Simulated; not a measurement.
# Fe4O8H4, PBE: a self-consistent calculation at fixed positions

Program: an electronic-structure code (development build), plane waves with its own PAW datasets. The cell is a known structure type with other elements put in, at an estimated volume. It was generated, and needn't be a real material.

## Input

Lengths are in Å, energies in eV and positions fractional. Keys for the starting density, mixing and convergence are left out.

```yaml
crystal:
  lattice:
    - [4.33370206, 0.0, 0.0]
    - [0.0, 9.24851514, 0.0]
    - [0.0, 0.0, 2.79720743]
  atoms:
    - { symbol: Fe, position: [0.964, 0.146, 0.75] }
    - { symbol: Fe, position: [0.036, 0.854, 0.25] }
    - { symbol: Fe, position: [0.464, 0.354, 0.25] }
    - { symbol: Fe, position: [0.536, 0.646, 0.75] }
    - { symbol: O, position: [0.27, 0.8, 0.75] }
    - { symbol: O, position: [0.73, 0.2, 0.25] }
    - { symbol: O, position: [0.77, 0.7, 0.25] }
    - { symbol: O, position: [0.23, 0.3, 0.75] }
    - { symbol: O, position: [0.79, 0.948, 0.75] }
    - { symbol: O, position: [0.21, 0.052, 0.25] }
    - { symbol: O, position: [0.29, 0.552, 0.25] }
    - { symbol: O, position: [0.71, 0.448, 0.75] }
    - { symbol: H, position: [0.0, 0.0, 0.0] }
    - { symbol: H, position: [0.0, 0.0, 0.5] }
    - { symbol: H, position: [0.5, 0.5, 0.0] }
    - { symbol: H, position: [0.5, 0.5, 0.5] }
kpoints:
  mp_grid: { grid: [4, 2, 6], shift: [0.5, 0.0, 0.0] }
magnetization:
  spin_polarized: true
scf:
  occupations: { method: fermi_dirac, width: 0.0196 }
hamiltonian:
  pseudopotentials: { kind: paw }
  xc: pbe
basis:
  ecutwfc: 420
```

## Result

- Free energy: -22509.9766 eV per cell, -1406.8735 eV per atom (its zero depends on the PAW datasets)
- Energy extrapolated to zero smearing: -22509.9723 eV per cell
- Valence electrons: 116
- k-points at the start of the run: 24 (the crystal's symmetry wasn't imposed)
- Spin: collinear
- Total spin moment of the cell: about 0.0 μB

Electrons near each atom are the smooth valence density's integral over a sphere (radii in Å: Fe 1.40, O 0.95, H 0.66). The spheres may overlap, only waves up to 11 Å⁻¹ are summed, and the values aren't ionic charges. The spin moments are the program's own, from other spheres that don't overlap.

| Atom | Electrons | Spin moment, μB |
|---|---|---|
| Fe 1 | 17.87 | 0.47 |
| Fe 2 | 17.87 | -0.47 |
| Fe 3 | 17.87 | 0.47 |
| Fe 4 | 17.87 | -0.47 |
| O 5 | 5.78 | -0.11 |
| O 6 | 5.78 | 0.11 |
| O 7 | 5.78 | -0.11 |
| O 8 | 5.78 | 0.11 |
| O 9 | 5.81 | 0.02 |
| O 10 | 5.81 | -0.02 |
| O 11 | 5.81 | 0.02 |
| O 12 | 5.81 | -0.02 |
| H 13 | 1.01 | 0.00 |
| H 14 | 1.01 | 0.00 |
| H 15 | 1.01 | 0.00 |
| H 16 | 1.01 | 0.00 |

Long-wave Fourier components of the smooth valence density, as its integral over the cell times exp(-iG·r), in electrons:

| h k l | d, Å | Re | Im |
|---|---|---|---|
| 0 2 0 | 4.624 | -11.4 | 0.00 |
| 1 1 0 | 3.924 | 37.0 | 0.00 |
| 1 -1 0 | 3.924 | 37.0 | 0.00 |
| 1 2 0 | 3.162 | 10.1 | 0.00 |
| 1 -2 0 | 3.162 | -10.1 | 0.00 |
| 1 3 0 | 2.512 | -31.1 | 0.00 |
| 1 -3 0 | 2.512 | -31.1 | 0.00 |
| 0 2 1 | 2.393 | 20.3 | 0.00 |
| 0 2 -1 | 2.393 | -20.3 | 0.00 |
| 1 0 1 | 2.350 | -8.30 | 0.00 |
| 1 0 -1 | 2.350 | 8.30 | 0.00 |
| 0 4 0 | 2.312 | -23.2 | 0.00 |
| 1 1 1 | 2.278 | 29.8 | 0.00 |
| 1 1 -1 | 2.278 | -29.8 | 0.00 |

This state isn't known to be the ground state.
